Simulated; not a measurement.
# Ta2W4Si4, r2SCAN: a self-consistent calculation at fixed positions

Program: an electronic-structure code (development build), plane waves with its own PAW datasets. The cell is a known structure type with other elements put in, at an estimated volume. It was generated, and needn't be a real material.

## Input

Lengths are in Å, energies in eV and positions fractional. Keys for the starting density, mixing and convergence are left out.

```yaml
crystal:
  lattice:
    - [3.970052, 0.0, 0.0]
    - [0.0, 3.970052, 0.0]
    - [0.0, 0.0, 9.52871]
  atoms:
    - { symbol: Ta, position: [0.25, 0.25, 0.7474] }
    - { symbol: Ta, position: [0.75, 0.75, 0.2526] }
    - { symbol: W, position: [0.25, 0.25, 0.3724] }
    - { symbol: W, position: [0.75, 0.75, 0.6276] }
    - { symbol: Si, position: [0.75, 0.25, 0.5] }
    - { symbol: Si, position: [0.25, 0.75, 0.5] }
    - { symbol: Si, position: [0.25, 0.25, 0.1328] }
    - { symbol: Si, position: [0.75, 0.75, 0.8672] }
    - { symbol: W, position: [0.75, 0.25, 0.0] }
    - { symbol: W, position: [0.25, 0.75, 0.0] }
kpoints:
  mp_grid: { grid: [5, 5, 2], shift: [0.5, 0.5, 0.0] }
magnetization:
  spin_polarized: false
scf:
  occupations: { method: gaussian, width: 0.0561 }
  lower_state_search: "off"
hamiltonian:
  pseudopotentials: { kind: paw }
  xc: r2scan
basis:
  ecutwfc: 500
```

## Result

- Free energy: -64025.7525 eV per cell, -6402.5753 eV per atom (its zero depends on the PAW datasets)
- Energy extrapolated to zero smearing: -64025.7412 eV per cell
- Valence electrons: 98
- k-points at the start of the run: 12
- Spin: not polarised

Electrons near each atom are the smooth valence density's integral over a sphere (radii in Å: Ta 1.40, W 1.40, Si 1.40). The spheres may overlap, only waves up to 11 Å⁻¹ are summed, and the values aren't ionic charges.

| Atom | Electrons |
|---|---|
| Ta 1 | 10.93 |
| Ta 2 | 10.93 |
| W 3 | 13.30 |
| W 4 | 13.30 |
| Si 5 | 4.39 |
| Si 6 | 4.39 |
| Si 7 | 4.63 |
| Si 8 | 4.63 |
| W 9 | 13.06 |
| W 10 | 13.06 |

Long-wave Fourier components of the smooth valence density, as its integral over the cell times exp(-iG·r), in electrons:

| h k l | d, Å | Re | Im |
|---|---|---|---|
| 0 0 1 | 9.529 | 5.25 | 0.00 |
| 0 0 2 | 4.764 | 5.88 | 0.00 |
| 0 1 1 | 3.665 | 0.24 | 0.00 |
| 0 1 -1 | 3.665 | -0.24 | 0.00 |
| 1 0 1 | 3.665 | 0.24 | 0.00 |
| 1 0 -1 | 3.665 | -0.24 | 0.00 |
| 0 0 3 | 3.176 | 23.6 | 0.00 |
| 0 1 2 | 3.050 | 12.5 | 0.00 |
| 0 1 -2 | 3.050 | -12.5 | 0.00 |
| 1 0 2 | 3.050 | 12.5 | 0.00 |
| 1 0 -2 | 3.050 | -12.5 | 0.00 |
| 1 1 0 | 2.807 | -12.2 | 0.00 |
| 1 -1 0 | 2.807 | 12.2 | 0.00 |
| 1 1 1 | 2.693 | 19.5 | 0.00 |

This state isn't known to be the ground state.
